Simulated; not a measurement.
# Te5Pd5, a composed functional: a self-consistent calculation at fixed positions

Program: an electronic-structure code (development build), plane waves with its own PAW datasets. The system is an isolated atom, molecule or cluster in a periodic box.

## Input

Lengths are in Å, energies in eV and positions fractional. Keys for the starting density, mixing and convergence are left out.

```yaml
crystal:
  lattice:
    - [16.332294, 0.0, 0.0]
    - [0.0, 16.332294, 0.0]
    - [0.0, 0.0, 16.332294]
  atoms:
    - { symbol: Te, position: [0.5, 0.5, 0.5] }
    - { symbol: Pd, position: [0.453355813, 0.633867373, 0.545214536], spin: 1 }
    - { symbol: Pd, position: [0.454785464, 0.453355813, 0.366132627], spin: 1 }
    - { symbol: Pd, position: [0.633867373, 0.454785464, 0.546644187], spin: 1 }
    - { symbol: Te, position: [0.588652837, 0.408141277, 0.31948844] }
    - { symbol: Te, position: [0.31948844, 0.588652837, 0.591858723] }
    - { symbol: Te, position: [0.588652837, 0.408141277, 0.68051156] }
    - { symbol: Te, position: [0.408141277, 0.31948844, 0.411347163] }
    - { symbol: Pd, position: [0.453355813, 0.272844253, 0.545214536], spin: 1 }
    - { symbol: Pd, position: [0.272844253, 0.454785464, 0.546644187], spin: 1 }
kpoints:
  mp_grid: { grid: [1, 1, 1], shift: [0.0, 0.0, 0.0] }
magnetization:
  spin_polarized: true
scf:
  occupations: { method: fermi_dirac, width: 0.0109 }
hamiltonian:
  pseudopotentials: { kind: paw }
  xc: { exchange: r2scan, correlation: pbe }
basis:
  ecutwfc: 500
```

## Result

- Free energy: -69886.5241 eV per cell, -6988.6524 eV per atom (its zero depends on the PAW datasets)
- Energy extrapolated to zero smearing: -69886.5241 eV per cell
- Valence electrons: 170
- k-points at the start of the run: 1
- Spin: collinear
- Total spin moment of the cell: about 4.0 μB

Electrons near each atom are the smooth valence density's integral over a sphere (radii in Å: Te 1.40, Pd 1.40). The spheres may overlap, only waves up to 11 Å⁻¹ are summed, and the values aren't ionic charges. The spin moments are the program's own, from other spheres that don't overlap.

| Atom | Electrons | Spin moment, μB |
|---|---|---|
| Te 1 | 14.27 | 0.09 |
| Pd 2 | 17.34 | 0.18 |
| Pd 3 | 17.53 | 0.07 |
| Pd 4 | 17.31 | 0.23 |
| Te 5 | 14.03 | 0.17 |
| Te 6 | 14.15 | 0.26 |
| Te 7 | 14.02 | 0.28 |
| Te 8 | 14.15 | 0.11 |
| Pd 9 | 17.12 | 0.28 |
| Pd 10 | 17.11 | 0.43 |

Long-wave Fourier components of the smooth valence density, as its integral over the cell times exp(-iG·r), in electrons:

| h k l | d, Å | Re | Im |
|---|---|---|---|
| 0 0 1 | 16.332 | -135 | 7.18 |
| 0 1 0 | 16.332 | -127 | -42.4 |
| 1 0 0 | 16.332 | -127 | -25.6 |
| 0 1 1 | 11.549 | 87.6 | 24.0 |
| 0 1 -1 | 11.549 | 111 | 33.9 |
| 1 0 1 | 11.549 | 103 | 31.2 |
| 1 0 -1 | 11.549 | 95.6 | 26.5 |
| 1 1 0 | 11.549 | 96.1 | 50.0 |
| 1 -1 0 | 11.549 | 86.3 | -20.8 |
| 1 1 1 | 9.430 | -63.5 | -37.1 |
| 1 1 -1 | 9.430 | -75.1 | -45.7 |
| 1 -1 1 | 9.430 | -81.3 | -6.38 |
| 1 -1 -1 | 9.430 | -56.2 | 18.0 |
| 0 0 2 | 8.166 | 62.7 | -20.2 |

This state isn't known to be the ground state.
